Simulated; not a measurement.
# Ca2SrNP, a composed functional: a self-consistent calculation at fixed positions

Program: an electronic-structure code (development build), plane waves with its own PAW datasets. The cell is a crystal's, with a point defect. It was generated, and needn't be a real material.

## Input

Lengths are in Å, energies in eV and positions fractional. Keys for the starting density, mixing and convergence are left out.

```yaml
crystal:
  lattice:
    - [4.808942, 0.028263, -0.046646]
    - [0.028263, 4.842191, -0.016777]
    - [-0.046646, -0.016777, 4.826266]
  atoms:
    - { symbol: Ca, position: [0.96948, 0.503467, 0.534195] }
    - { symbol: Sr, position: [0.490462, 0.986853, 0.49139] }
    - { symbol: Ca, position: [0.519692, 0.538474, 0.018697] }
    - { symbol: "N", position: [0.542582, 0.451535, 0.470923] }
    - { symbol: P, position: [0.990074, 0.997924, 0.977111] }
kpoints:
  mp_grid: { grid: [4, 4, 4], shift: [0.0, 0.0, 0.0] }
magnetization:
  spin_polarized: false
scf:
  occupations: { method: tetrahedron }
  lower_state_search: "off"
hamiltonian:
  pseudopotentials: { kind: paw }
  xc: { exchange: { rpw86: 0.87, pbe: 0.13 }, correlation: vwn5 }
basis:
  ecutwfc: 420
```

## Result

- Free energy: -8511.5334 eV per cell, -1702.3067 eV per atom (its zero depends on the PAW datasets)
- Valence electrons: 40
- k-points at the start of the run: 36
- Spin: not polarised

Electrons near each atom are the smooth valence density's integral over a sphere (radii in Å: Ca 1.40, Sr 1.40, N 1.02, P 1.39). The spheres may overlap, only waves up to 11 Å⁻¹ are summed, and the values aren't ionic charges.

| Atom | Electrons |
|---|---|
| Ca 1 | 8.71 |
| Sr 2 | 8.23 |
| Ca 3 | 8.59 |
| N 4 | 4.94 |
| P 5 | 4.40 |

Long-wave Fourier components of the smooth valence density, as its integral over the cell times exp(-iG·r), in electrons:

| h k l | d, Å | Re | Im |
|---|---|---|---|
| 0 1 0 | 4.842 | -8.78 | 1.23 |
| 0 0 1 | 4.825 | -7.93 | 0.04 |
| 1 0 0 | 4.808 | -7.96 | 3.45 |
| 1 0 -1 | 3.439 | -0.42 | -4.41 |
| 1 1 0 | 3.432 | 0.88 | -3.74 |
| 0 1 -1 | 3.429 | 1.10 | 1.99 |
| 0 1 1 | 3.406 | 0.94 | 2.29 |
| 1 -1 0 | 3.392 | 0.59 | -2.54 |
| 1 0 1 | 3.373 | -0.52 | 2.41 |
| 1 1 -1 | 2.821 | 12.7 | 1.50 |
| 1 -1 -1 | 2.787 | 13.3 | 5.31 |
| 1 1 1 | 2.772 | 12.3 | -2.25 |
| 1 -1 1 | 2.764 | 13.1 | 1.67 |
| 0 2 0 | 2.421 | 15.4 | -0.07 |

This state isn't known to be the ground state.
